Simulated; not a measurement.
# Mg4S4, ωPBEh: a self-consistent calculation at fixed positions

Program: an electronic-structure code (development build), plane waves with its own PAW datasets. The cell is a known structure type with other elements put in, at an estimated volume. It was generated, and needn't be a real material.

## Input

Lengths are in Å, energies in eV and positions fractional. Keys for the starting density, mixing and convergence are left out.

```yaml
crystal:
  lattice:
    - [-3.557434, 3.557434, 3.10693]
    - [3.557434, -3.557434, 3.10693]
    - [3.557434, 3.557434, -3.10693]
  atoms:
    - { symbol: Mg, position: [0.75, 0.25, 0.5] }
    - { symbol: Mg, position: [0.25, 0.75, 0.5] }
    - { symbol: Mg, position: [0.25, 0.25, 0.0] }
    - { symbol: Mg, position: [0.75, 0.75, 0.0] }
    - { symbol: S, position: [0.679, 0.179, 0.858] }
    - { symbol: S, position: [0.179, 0.321, 0.5] }
    - { symbol: S, position: [0.321, 0.821, 0.142] }
    - { symbol: S, position: [0.821, 0.679, 0.5] }
kpoints:
  mp_grid: { grid: [2, 2, 2], shift: [0, 0, 0] }
magnetization:
  spin_polarized: false
scf:
  occupations: { method: methfessel_paxton, width: 0.016 }
hamiltonian:
  pseudopotentials: { kind: paw }
  xc: wpbeh
basis:
  ecutwfc: 420
```

## Result

The hybrid ran on the mesh above. Its free energy and density were then corrected to a 4×4×4 mesh, by adding the change that a PBE run showed between the two meshes.

- Free energy: -11319.8972 eV per cell, -1414.9871 eV per atom (its zero depends on the PAW datasets)
- Valence electrons: 64
- k-points at the start of the run: 4
- Spin: not polarised

Electrons near each atom are the smooth valence density's integral over a sphere (radii in Å: Mg 1.40, S 1.32). The spheres may overlap, only waves up to 11 Å⁻¹ are summed, and the values aren't ionic charges.

| Atom | Electrons |
|---|---|
| Mg 1 | 9.33 |
| Mg 2 | 9.33 |
| Mg 3 | 8.53 |
| Mg 4 | 8.53 |
| S 5 | 5.39 |
| S 6 | 5.39 |
| S 7 | 5.39 |
| S 8 | 5.39 |

Long-wave Fourier components of the smooth valence density, as its integral over the cell times exp(-iG·r), in electrons:

| h k l | d, Å | Re | Im |
|---|---|---|---|
| 0 0 1 | 5.031 | -3.82 | 0.00 |
| 1 -1 0 | 5.031 | -3.82 | 0.00 |
| 1 -1 1 | 3.557 | 21.4 | 0.00 |
| 1 -1 -1 | 3.557 | 21.4 | 0.00 |
| 1 1 -1 | 3.107 | -17.1 | 0.00 |
| 0 1 1 | 2.832 | 6.84 | 0.00 |
| 0 1 -2 | 2.832 | -6.84 | 0.00 |
| 1 0 -2 | 2.832 | 6.84 | 0.00 |
| 1 -2 0 | 2.832 | -6.84 | 0.00 |
| 1 -2 1 | 2.832 | 6.84 | 0.00 |
| 2 -1 0 | 2.832 | 6.84 | 0.00 |
| 2 -1 -1 | 2.832 | -6.84 | 0.00 |
| 1 0 1 | 2.832 | -6.84 | 0.00 |
| 0 2 -1 | 2.643 | -1.44 | 0.00 |

This state isn't known to be the ground state.
